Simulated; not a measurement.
# Ca10Zn6, PBE: a self-consistent calculation at fixed positions

Program: an electronic-structure code (development build), plane waves with its own PAW datasets. The cell is a known structure type with other elements put in, at an estimated volume. It was generated, and needn't be a real material.

## Input

Lengths are in Å, energies in eV and positions fractional. Keys for the starting density, mixing and convergence are left out.

```yaml
crystal:
  lattice:
    - [0.0, 7.665603, 0.0]
    - [7.665603, 0.0, 0.0]
    - [3.832801, 3.832801, -6.880695]
  atoms:
    - { symbol: Ca, position: [0.8112, 0.3112, 0.7066] }
    - { symbol: Ca, position: [0.3112, 0.4822, 0.7066] }
    - { symbol: Ca, position: [0.4822, 0.9822, 0.7066] }
    - { symbol: Ca, position: [0.9822, 0.8112, 0.7066] }
    - { symbol: Ca, position: [0.6888, 0.5178, 0.2934] }
    - { symbol: Ca, position: [0.1888, 0.6888, 0.2934] }
    - { symbol: Ca, position: [0.0178, 0.1888, 0.2934] }
    - { symbol: Ca, position: [0.5178, 0.0178, 0.2934] }
    - { symbol: Ca, position: [0.0, 0.0, 0.0] }
    - { symbol: Ca, position: [0.5, 0.5, 0.0] }
    - { symbol: Zn, position: [0.25, 0.25, 0.5] }
    - { symbol: Zn, position: [0.75, 0.75, 0.5] }
    - { symbol: Zn, position: [0.8677, 0.3677, 0.0] }
    - { symbol: Zn, position: [0.3677, 0.1323, 0.0] }
    - { symbol: Zn, position: [0.1323, 0.6323, 0.0] }
    - { symbol: Zn, position: [0.6323, 0.8677, 0.0] }
kpoints:
  mp_grid: { grid: [3, 3, 3], shift: [0.0, 0.0, 0.5] }
magnetization:
  spin_polarized: false
scf:
  occupations: { method: cold, width: 0.0174 }
  lower_state_search: "off"
hamiltonian:
  pseudopotentials: { kind: paw }
  xc: pbe
basis:
  ecutwfc: 420
```

## Result

- Free energy: -38084.6545 eV per cell, -2380.2909 eV per atom (its zero depends on the PAW datasets)
- Energy extrapolated to zero smearing: -38084.6533 eV per cell
- Valence electrons: 172
- k-points at the start of the run: 6
- Spin: not polarised

Electrons near each atom are the smooth valence density's integral over a sphere (radii in Å: Ca 1.40, Zn 1.40). The spheres may overlap, only waves up to 11 Å⁻¹ are summed, and the values aren't ionic charges.

| Atom | Electrons |
|---|---|
| Ca 1 | 8.48 |
| Ca 2 | 8.48 |
| Ca 3 | 8.48 |
| Ca 4 | 8.48 |
| Ca 5 | 8.48 |
| Ca 6 | 8.48 |
| Ca 7 | 8.48 |
| Ca 8 | 8.48 |
| Ca 9 | 8.52 |
| Ca 10 | 8.52 |
| Zn 11 | 11.13 |
| Zn 12 | 11.13 |
| Zn 13 | 11.27 |
| Zn 14 | 11.27 |
| Zn 15 | 11.27 |
| Zn 16 | 11.27 |

Long-wave Fourier components of the smooth valence density, as its integral over the cell times exp(-iG·r), in electrons:

| h k l | d, Å | Re | Im |
|---|---|---|---|
| 0 0 1 | 6.881 | 20.9 | 0.00 |
| 1 1 1 | 5.420 | 1.23 | 0.00 |
| 1 -1 0 | 5.420 | 1.23 | 0.00 |
| 1 1 2 | 4.258 | -19.6 | 0.00 |
| 1 -1 1 | 4.258 | -19.6 | 0.00 |
| 1 -1 -1 | 4.258 | -19.6 | 0.00 |
| 1 1 0 | 4.258 | -19.6 | 0.00 |
| 0 2 1 | 3.833 | 3.32 | 0.00 |
| 2 0 1 | 3.833 | 3.32 | 0.00 |
| 0 0 2 | 3.440 | 24.2 | 0.00 |
| 0 2 0 | 3.348 | -2.90 | 0.00 |
| 0 2 2 | 3.348 | -2.90 | 0.00 |
| 2 0 0 | 3.348 | -2.90 | 0.00 |
| 2 0 2 | 3.348 | -2.90 | 0.00 |

This state isn't known to be the ground state.
